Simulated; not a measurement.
# TiS2Li, PBE: a self-consistent calculation at fixed positions

Program: an electronic-structure code (development build), plane waves with its own PAW datasets. The cell is strained, with displaced atoms. It was generated, and needn't be a real material.

## Input

Lengths are in Å, energies in eV and positions fractional. Keys for the starting density, mixing and convergence are left out.

```yaml
crystal:
  lattice:
    - [3.42334, 0.015149, -0.010057]
    - [-1.69855, 3.013889, 0.030351]
    - [-0.016818, 0.048896, 5.73403]
  atoms:
    - { symbol: Ti, position: [0.932431, 0.969419, 0.979503] }
    - { symbol: S, position: [0.362168, 0.693462, 0.302554] }
    - { symbol: S, position: [0.698381, 0.338635, 0.73044] }
    - { symbol: Li, position: [0.00272, 0.988693, 0.490161] }
kpoints:
  mp_grid: { grid: [6, 6, 3], shift: [0.5, 0.0, 0.0] }
magnetization:
  spin_polarized: false
scf:
  occupations: { method: fermi_dirac }
  lower_state_search: "off"
hamiltonian:
  pseudopotentials: { kind: paw }
  xc: pbe
basis:
  ecutwfc: 420
```

## Result

- Free energy: -4513.0401 eV per cell, -1128.2600 eV per atom (its zero depends on the PAW datasets)
- Energy extrapolated to zero smearing: -4512.9991 eV per cell
- Valence electrons: 27
- k-points at the start of the run: 54
- Spin: not polarised

Electrons near each atom are the smooth valence density's integral over a sphere (radii in Å: Ti 1.40, S 1.32, Li 1.40). The spheres may overlap, only waves up to 11 Å⁻¹ are summed, and the values aren't ionic charges.

| Atom | Electrons |
|---|---|
| Ti 1 | 10.91 |
| S 2 | 5.40 |
| S 3 | 5.52 |
| Li 4 | 3.61 |

Long-wave Fourier components of the smooth valence density, as its integral over the cell times exp(-iG·r), in electrons:

| h k l | d, Å | Re | Im |
|---|---|---|---|
| 0 0 1 | 5.733 | 5.38 | 1.33 |
| 0 1 0 | 3.021 | 6.73 | 1.79 |
| 1 0 0 | 2.990 | 5.93 | 3.48 |
| 1 -1 0 | 2.967 | 5.94 | 1.78 |
| 0 0 2 | 2.867 | 4.17 | 3.01 |
| 0 1 1 | 2.692 | 8.61 | 1.01 |
| 1 0 1 | 2.654 | 0.84 | 4.33 |
| 0 1 -1 | 2.654 | 1.50 | 0.39 |
| 1 -1 -1 | 2.650 | 1.93 | 0.92 |
| 1 0 -1 | 2.647 | 8.43 | 1.70 |
| 1 -1 1 | 2.621 | 7.93 | 1.62 |
| 0 1 2 | 2.097 | 6.14 | 2.54 |
| 1 -1 -2 | 2.076 | 8.15 | -0.22 |
| 1 0 2 | 2.072 | 6.79 | 2.74 |

This state isn't known to be the ground state.
